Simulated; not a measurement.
# Cd12Lu4, PBE: a self-consistent calculation at fixed positions

Program: an electronic-structure code (development build), plane waves with its own PAW datasets. The cell is a slab in vacuum. It was generated, and needn't be a real material.

## Input

Lengths are in Å, energies in eV and positions fractional. Keys for the starting density, mixing and convergence are left out.

```yaml
crystal:
  lattice:
    - [6.517696, 0.0, 0.0]
    - [-2.261484, -6.053319, 0.0]
    - [0.0, 0.0, 24.47329738]
  atoms:
    - { symbol: Cd, position: [0.107787, 0.300294, 0.348422] }
    - { symbol: Cd, position: [0.114055, 0.316716, 0.55252902] }
    - { symbol: Cd, position: [0.859785, 0.687182, 0.45261633] }
    - { symbol: Cd, position: [0.862893, 0.708603, 0.65268268] }
    - { symbol: Cd, position: [0.298836, 0.122386, 0.44782398] }
    - { symbol: Cd, position: [0.278288, 0.11269, 0.65175634] }
    - { symbol: Cd, position: [0.689014, 0.866683, 0.34731732] }
    - { symbol: Cd, position: [0.64983, 0.887553, 0.54754801] }
    - { symbol: Lu, position: [0.61747, 0.364019, 0.35140515] }
    - { symbol: Lu, position: [0.611044, 0.364589, 0.54414406] }
    - { symbol: Lu, position: [0.348724, 0.631278, 0.44873927] }
    - { symbol: Lu, position: [0.343827, 0.638682, 0.64828239] }
    - { symbol: Cd, position: [0.17656, 0.82168, 0.34895555] }
    - { symbol: Cd, position: [0.146582, 0.818422, 0.54704394] }
    - { symbol: Cd, position: [0.826033, 0.184517, 0.44854324] }
    - { symbol: Cd, position: [0.792539, 0.17044, 0.64555127] }
kpoints:
  mp_grid: { grid: [3, 3, 1], shift: [0.0, 0.5, 0.0] }
magnetization:
  spin_polarized: false
scf:
  occupations: { method: fermi_dirac, width: 0.0399 }
  lower_state_search: "off"
hamiltonian:
  pseudopotentials: { kind: paw }
  xc: pbe
efield:
  axis: 3
  dipole_correction: true
basis:
  ecutwfc: 420
```

## Result

- Free energy: -157982.3463 eV per cell, -9873.8966 eV per atom (its zero depends on the PAW datasets)
- Energy extrapolated to zero smearing: -157982.3178 eV per cell
- Valence electrons: 340
- k-points at the start of the run: 5
- Spin: not polarised

Electrons near each atom are the smooth valence density's integral over a sphere (radii in Å: Cd 1.40, Lu 1.40). The spheres may overlap, only waves up to 11 Å⁻¹ are summed, and the values aren't ionic charges.

| Atom | Electrons |
|---|---|
| Cd 1 | 18.70 |
| Cd 2 | 18.77 |
| Cd 3 | 18.78 |
| Cd 4 | 18.67 |
| Cd 5 | 18.78 |
| Cd 6 | 18.69 |
| Cd 7 | 18.69 |
| Cd 8 | 18.77 |
| Lu 9 | 22.68 |
| Lu 10 | 22.74 |
| Lu 11 | 22.75 |
| Lu 12 | 22.68 |
| Cd 13 | 18.65 |
| Cd 14 | 18.76 |
| Cd 15 | 18.76 |
| Cd 16 | 18.66 |

Long-wave Fourier components of the smooth valence density, as its integral over the cell times exp(-iG·r), in electrons:

| h k l | d, Å | Re | Im |
|---|---|---|---|
| 0 0 1 | 24.473 | -260 | -1.95 |
| 0 0 2 | 12.237 | 83.4 | 2.17 |
| 0 0 3 | 8.158 | 55.8 | -0.89 |
| 0 0 4 | 6.118 | -72.6 | -0.11 |
| 1 0 0 | 6.106 | -2.25 | -3.64 |
| 0 1 0 | 6.053 | 0.17 | 1.43 |
| 1 0 1 | 5.924 | 7.98 | 3.79 |
| 1 0 -1 | 5.924 | -2.76 | 1.27 |
| 0 1 1 | 5.876 | -5.12 | 2.93 |
| 0 1 -1 | 5.876 | 7.91 | -2.96 |
| 1 0 2 | 5.463 | -7.42 | -1.13 |
| 1 0 -2 | 5.463 | 1.45 | 1.08 |
| 0 1 2 | 5.426 | 1.41 | -6.36 |
| 0 1 -2 | 5.426 | -10.0 | 1.63 |

This state isn't known to be the ground state.
